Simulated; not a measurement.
# Cs2Sm2Hg2Se6, PBE: a self-consistent calculation at fixed positions

Program: an electronic-structure code (development build), plane waves with its own PAW datasets. The cell is strained, with displaced atoms. It was generated, and needn't be a real material.

## Input

Lengths are in Å, energies in eV and positions fractional. Keys for the starting density, mixing and convergence are left out.

```yaml
crystal:
  lattice:
    - [4.274942, -0.004248, 0.014577]
    - [2.145324, -7.842207, 0.016174]
    - [-0.037824, 0.012471, -11.062298]
  atoms:
    - { symbol: Cs, position: [0.781693, 0.489413, 0.74457] }
    - { symbol: Cs, position: [0.290375, 0.491459, 0.249949] }
    - { symbol: Sm, position: [0.996016, 0.02507, 0.979735] }
    - { symbol: Sm, position: [0.00712, 0.993062, 0.524841] }
    - { symbol: Hg, position: [0.443453, 0.076863, 0.771227] }
    - { symbol: Hg, position: [0.586994, 0.899334, 0.283203] }
    - { symbol: Se, position: [0.33914, 0.21835, 0.956968] }
    - { symbol: Se, position: [0.656804, 0.723919, 0.431527] }
    - { symbol: Se, position: [0.722768, 0.758093, 0.040566] }
    - { symbol: Se, position: [0.351339, 0.26318, 0.535476] }
    - { symbol: Se, position: [0.021836, 0.883108, 0.746042] }
    - { symbol: Se, position: [0.959724, 0.165721, 0.247299] }
kpoints:
  mp_grid: { grid: [5, 3, 2], shift: [0.5, 0.0, 0.0] }
magnetization:
  spin_polarized: false
scf:
  occupations: { method: fermi_dirac }
  lower_state_search: "off"
hamiltonian:
  pseudopotentials: { kind: paw }
  xc: pbe
basis:
  ecutwfc: 420
```

## Result

- Free energy: -88273.1376 eV per cell, -7356.0948 eV per atom (its zero depends on the PAW datasets)
- Energy extrapolated to zero smearing: -88272.3308 eV per cell
- Valence electrons: 186
- k-points at the start of the run: 16
- Spin: not polarised

Electrons near each atom are the smooth valence density's integral over a sphere (radii in Å: Cs 1.40, Sm 1.40, Hg 1.40, Se 1.40). The spheres may overlap, only waves up to 11 Å⁻¹ are summed, and the values aren't ionic charges.

| Atom | Electrons |
|---|---|
| Cs 1 | 6.69 |
| Cs 2 | 6.71 |
| Sm 3 | 13.86 |
| Sm 4 | 13.69 |
| Hg 5 | 18.80 |
| Hg 6 | 18.80 |
| Se 7 | 15.40 |
| Se 8 | 15.43 |
| Se 9 | 14.95 |
| Se 10 | 14.94 |
| Se 11 | 15.24 |
| Se 12 | 14.91 |

Long-wave Fourier components of the smooth valence density, as its integral over the cell times exp(-iG·r), in electrons:

| h k l | d, Å | Re | Im |
|---|---|---|---|
| 0 0 1 | 11.062 | -1.02 | 1.55 |
| 0 1 0 | 7.840 | 63.5 | -2.97 |
| 0 1 -1 | 6.403 | -7.09 | -15.0 |
| 0 1 1 | 6.390 | 19.1 | 5.33 |
| 0 0 2 | 5.531 | -1.59 | 14.1 |
| 0 1 -2 | 4.524 | -4.95 | -10.2 |
| 0 1 2 | 4.515 | -12.4 | 5.33 |
| 1 1 0 | 4.126 | -32.3 | -0.06 |
| 1 0 0 | 4.122 | -4.07 | 6.11 |
| 0 2 0 | 3.920 | -10.7 | -3.49 |
| 1 1 -1 | 3.875 | 12.2 | -3.18 |
| 1 0 -1 | 3.870 | -15.6 | -3.42 |
| 1 1 1 | 3.857 | -21.8 | 6.06 |
| 1 0 1 | 3.855 | 27.2 | 4.40 |

This state isn't known to be the ground state.
